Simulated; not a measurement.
# FeP6Pd2, r2SCAN: a self-consistent calculation at fixed positions

Program: an electronic-structure code (development build), plane waves with its own PAW datasets. The cell is a known structure type with other elements put in, at an estimated volume. It was generated, and needn't be a real material.

## Input

Lengths are in Å, energies in eV and positions fractional. Keys for the starting density, mixing and convergence are left out.

```yaml
crystal:
  lattice:
    - [7.035462, 0.0, 0.0]
    - [-3.517731, 6.092892, 0.0]
    - [0.0, 0.0, 3.56356]
  atoms:
    - { symbol: Fe, position: [0.0, 0.0, 0.5] }
    - { symbol: P, position: [0.235, 0.0, 0.0] }
    - { symbol: P, position: [0.765, 0.765, 0.0] }
    - { symbol: P, position: [0.0, 0.235, 0.0] }
    - { symbol: P, position: [0.601, 0.0, 0.5] }
    - { symbol: P, position: [0.399, 0.399, 0.5] }
    - { symbol: P, position: [0.0, 0.601, 0.5] }
    - { symbol: Pd, position: [0.3333, 0.6667, 0.0] }
    - { symbol: Pd, position: [0.6667, 0.3333, 0.0] }
kpoints:
  mp_grid: { grid: [3, 3, 5], shift: [0.0, 0.0, 0.5] }
magnetization:
  spin_polarized: false
scf:
  occupations: { method: fermi_dirac }
  lower_state_search: "off"
hamiltonian:
  pseudopotentials: { kind: paw }
  xc: r2scan
basis:
  ecutwfc: 500
```

## Result

- Free energy: -23008.8348 eV per cell, -2556.5372 eV per atom (its zero depends on the PAW datasets)
- Energy extrapolated to zero smearing: -23008.7421 eV per cell
- Valence electrons: 82
- k-points at the start of the run: 12
- Spin: not polarised

Electrons near each atom are the smooth valence density's integral over a sphere (radii in Å: Fe 1.40, P 1.39, Pd 1.40). The spheres may overlap, only waves up to 11 Å⁻¹ are summed, and the values aren't ionic charges.

| Atom | Electrons |
|---|---|
| Fe 1 | 15.95 |
| P 2 | 4.30 |
| P 3 | 4.30 |
| P 4 | 4.30 |
| P 5 | 4.06 |
| P 6 | 4.06 |
| P 7 | 4.06 |
| Pd 8 | 17.14 |
| Pd 9 | 17.14 |

Long-wave Fourier components of the smooth valence density, as its integral over the cell times exp(-iG·r), in electrons:

| h k l | d, Å | Re | Im |
|---|---|---|---|
| 0 1 0 | 6.093 | 0.80 | 0.00 |
| 1 0 0 | 6.093 | 0.80 | 0.00 |
| 1 -1 0 | 6.093 | 0.78 | 0.00 |
| 0 0 1 | 3.564 | 13.7 | 0.00 |
| 1 1 0 | 3.518 | 33.6 | 0.72 |
| 1 -2 0 | 3.518 | 33.6 | 0.72 |
| 2 -1 0 | 3.518 | 33.6 | -0.72 |
| 0 1 1 | 3.076 | -20.3 | 0.00 |
| 0 1 -1 | 3.076 | -20.3 | 0.00 |
| 1 0 1 | 3.076 | -20.3 | 0.00 |
| 1 0 -1 | 3.076 | -20.3 | 0.00 |
| 1 -1 1 | 3.076 | -20.3 | 0.00 |
| 1 -1 -1 | 3.076 | -20.3 | 0.00 |
| 0 2 0 | 3.046 | 0.82 | 0.00 |

This state isn't known to be the ground state.
